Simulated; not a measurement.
# Rb4As2F8Li2, r2SCAN: a self-consistent calculation at fixed positions

Program: an electronic-structure code (development build), plane waves with its own PAW datasets. The cell is a known structure type with other elements put in, then strained and with its atoms displaced. It was generated, and needn't be a real material.

## Input

Lengths are in Å, energies in eV and positions fractional. Keys for the starting density, mixing and convergence are left out.

```yaml
crystal:
  lattice:
    - [5.941365, 0.003431, -0.069233]
    - [2.967231, -6.053129, 0.0285]
    - [0.094246, 0.085413, -8.084923]
  atoms:
    - { symbol: Rb, position: [0.397077, 0.213308, 0.015265] }
    - { symbol: Rb, position: [0.597866, 0.799647, 0.509917] }
    - { symbol: As, position: [0.331248, 0.373902, 0.522597] }
    - { symbol: As, position: [0.683777, 0.628391, 0.037168] }
    - { symbol: F, position: [0.157711, 0.6957, 0.506097] }
    - { symbol: F, position: [0.861768, 0.32502, 0.031469] }
    - { symbol: Rb, position: [0.93753, 0.119604, 0.352098] }
    - { symbol: Rb, position: [0.04016, 0.922602, 0.859759] }
    - { symbol: F, position: [0.367886, 0.277985, 0.339679] }
    - { symbol: F, position: [0.647109, 0.734245, 0.871373] }
    - { symbol: Li, position: [0.800456, 0.427505, 0.771072] }
    - { symbol: Li, position: [0.223413, 0.574098, 0.266238] }
    - { symbol: F, position: [0.165517, 0.276317, 0.653569] }
    - { symbol: F, position: [0.874611, 0.713034, 0.179443] }
    - { symbol: F, position: [0.579773, 0.283061, 0.665559] }
    - { symbol: F, position: [0.406915, 0.677547, 0.154122] }
kpoints:
  mp_grid: { grid: [4, 3, 3], shift: [0.5, 0.5, 0.5] }
magnetization:
  spin_polarized: false
scf:
  occupations: { method: fermi_dirac }
  lower_state_search: "off"
hamiltonian:
  pseudopotentials: { kind: paw }
  xc: r2scan
basis:
  ecutwfc: 500
```

## Result

- Free energy: -29723.6969 eV per cell, -1857.7311 eV per atom (its zero depends on the PAW datasets)
- Energy extrapolated to zero smearing: -29723.6065 eV per cell
- Valence electrons: 128
- k-points at the start of the run: 18
- Spin: not polarised

Electrons near each atom are the smooth valence density's integral over a sphere (radii in Å: Rb 1.40, As 1.40, F 0.96, Li 1.40). The spheres may overlap, only waves up to 11 Å⁻¹ are summed, and the values aren't ionic charges.

| Atom | Electrons |
|---|---|
| Rb 1 | 7.50 |
| Rb 2 | 7.49 |
| As 3 | 16.47 |
| As 4 | 16.87 |
| F 5 | 6.76 |
| F 6 | 6.79 |
| Rb 7 | 7.48 |
| Rb 8 | 7.48 |
| F 9 | 6.99 |
| F 10 | 7.10 |
| Li 11 | 2.92 |
| Li 12 | 3.85 |
| F 13 | 6.82 |
| F 14 | 6.77 |
| F 15 | 6.80 |
| F 16 | 6.83 |

Long-wave Fourier components of the smooth valence density, as its integral over the cell times exp(-iG·r), in electrons:

| h k l | d, Å | Re | Im |
|---|---|---|---|
| 0 0 1 | 8.082 | 0.45 | -3.98 |
| 0 1 0 | 6.054 | -21.8 | -1.66 |
| 1 0 0 | 5.335 | -12.1 | -0.42 |
| 1 1 0 | 5.331 | -8.97 | 2.61 |
| 0 1 -1 | 4.895 | -9.43 | 14.4 |
| 0 1 1 | 4.797 | 7.60 | 22.1 |
| 1 0 1 | 4.515 | 0.71 | 28.7 |
| 1 1 1 | 4.474 | 0.59 | -31.9 |
| 1 1 -1 | 4.427 | -3.01 | -30.1 |
| 1 0 -1 | 4.392 | 2.69 | 30.3 |
| 0 0 2 | 4.041 | 23.8 | -11.1 |
| 0 1 -2 | 3.394 | -10.1 | -14.3 |
| 1 -1 0 | 3.340 | 29.7 | -0.49 |
| 1 2 0 | 3.337 | 24.7 | -0.14 |

This state isn't known to be the ground state.
